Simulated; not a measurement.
# O10K2Sc2C2, PBE: a self-consistent calculation at fixed positions

Program: an electronic-structure code (development build), plane waves with its own PAW datasets. The cell is a known structure type with other elements put in, then strained and with its atoms displaced. It was generated, and needn't be a real material.

## Input

Lengths are in Å, energies in eV and positions fractional. Keys for the starting density, mixing and convergence are left out.

```yaml
crystal:
  lattice:
    - [5.044519, -0.009304, 0.0257]
    - [-2.530317, 4.385887, 0.019566]
    - [0.049634, 0.072288, 9.827995]
  atoms:
    - { symbol: O, position: [0.345063, 0.658501, 0.438354] }
    - { symbol: O, position: [0.66257, 0.336568, 0.946538] }
    - { symbol: O, position: [0.348392, 0.666308, 0.048842] }
    - { symbol: O, position: [0.651252, 0.311485, 0.555013] }
    - { symbol: K, position: [0.001786, 0.001936, 0.002931] }
    - { symbol: K, position: [0.985799, 0.004004, 0.497615] }
    - { symbol: Sc, position: [0.330871, 0.660633, 0.252019] }
    - { symbol: Sc, position: [0.672914, 0.344718, 0.749079] }
    - { symbol: O, position: [0.825968, 0.63399, 0.249996] }
    - { symbol: O, position: [0.195091, 0.819186, 0.751316] }
    - { symbol: O, position: [0.376763, 0.184696, 0.245088] }
    - { symbol: O, position: [0.179915, 0.366462, 0.751234] }
    - { symbol: O, position: [0.813945, 0.18681, 0.252863] }
    - { symbol: O, position: [0.611689, 0.813321, 0.74954] }
    - { symbol: C, position: [0.66199, 0.332313, 0.242265] }
    - { symbol: C, position: [0.33765, 0.653717, 0.753441] }
kpoints:
  mp_grid: { grid: [4, 4, 2], shift: [0.0, 0.0, 0.0] }
magnetization:
  spin_polarized: false
scf:
  occupations: { method: fermi_dirac }
  lower_state_search: "off"
hamiltonian:
  pseudopotentials: { kind: paw }
  xc: pbe
basis:
  ecutwfc: 420
```

## Result

- Free energy: -13523.0608 eV per cell, -845.1913 eV per atom (its zero depends on the PAW datasets)
- Energy extrapolated to zero smearing: -13522.7753 eV per cell
- Valence electrons: 108
- k-points at the start of the run: 20
- Spin: not polarised

Electrons near each atom are the smooth valence density's integral over a sphere (radii in Å: O 0.95, K 1.40, Sc 1.40, C 1.06). The spheres may overlap, only waves up to 11 Å⁻¹ are summed, and the values aren't ionic charges.

| Atom | Electrons |
|---|---|
| O 1 | 5.48 |
| O 2 | 5.41 |
| O 3 | 5.38 |
| O 4 | 5.43 |
| K 5 | 7.83 |
| K 6 | 7.83 |
| Sc 7 | 9.97 |
| Sc 8 | 9.88 |
| O 9 | 5.86 |
| O 10 | 5.82 |
| O 11 | 5.98 |
| O 12 | 5.96 |
| O 13 | 5.88 |
| O 14 | 6.06 |
| C 15 | 5.93 |
| C 16 | 6.24 |

Long-wave Fourier components of the smooth valence density, as its integral over the cell times exp(-iG·r), in electrons:

| h k l | d, Å | Re | Im |
|---|---|---|---|
| 0 0 1 | 9.827 | 0.39 | -0.35 |
| 0 0 2 | 4.913 | -24.5 | 0.53 |
| 0 1 0 | 4.381 | -7.36 | -0.67 |
| 1 -1 0 | 4.379 | -6.45 | 1.44 |
| 1 0 0 | 4.364 | -8.45 | 0.24 |
| 0 1 1 | 4.023 | 2.73 | 0.28 |
| 1 0 1 | 4.013 | -2.80 | -1.28 |
| 1 -1 1 | 4.002 | 3.41 | -1.67 |
| 1 -1 -1 | 3.998 | -2.75 | -0.74 |
| 0 1 -1 | 3.979 | -3.79 | 0.65 |
| 1 0 -1 | 3.965 | 2.85 | 0.00 |
| 0 1 2 | 3.294 | 11.1 | -1.53 |
| 1 0 2 | 3.289 | 11.6 | 1.22 |
| 0 0 3 | 3.276 | 0.62 | -0.64 |

This state isn't known to be the ground state.
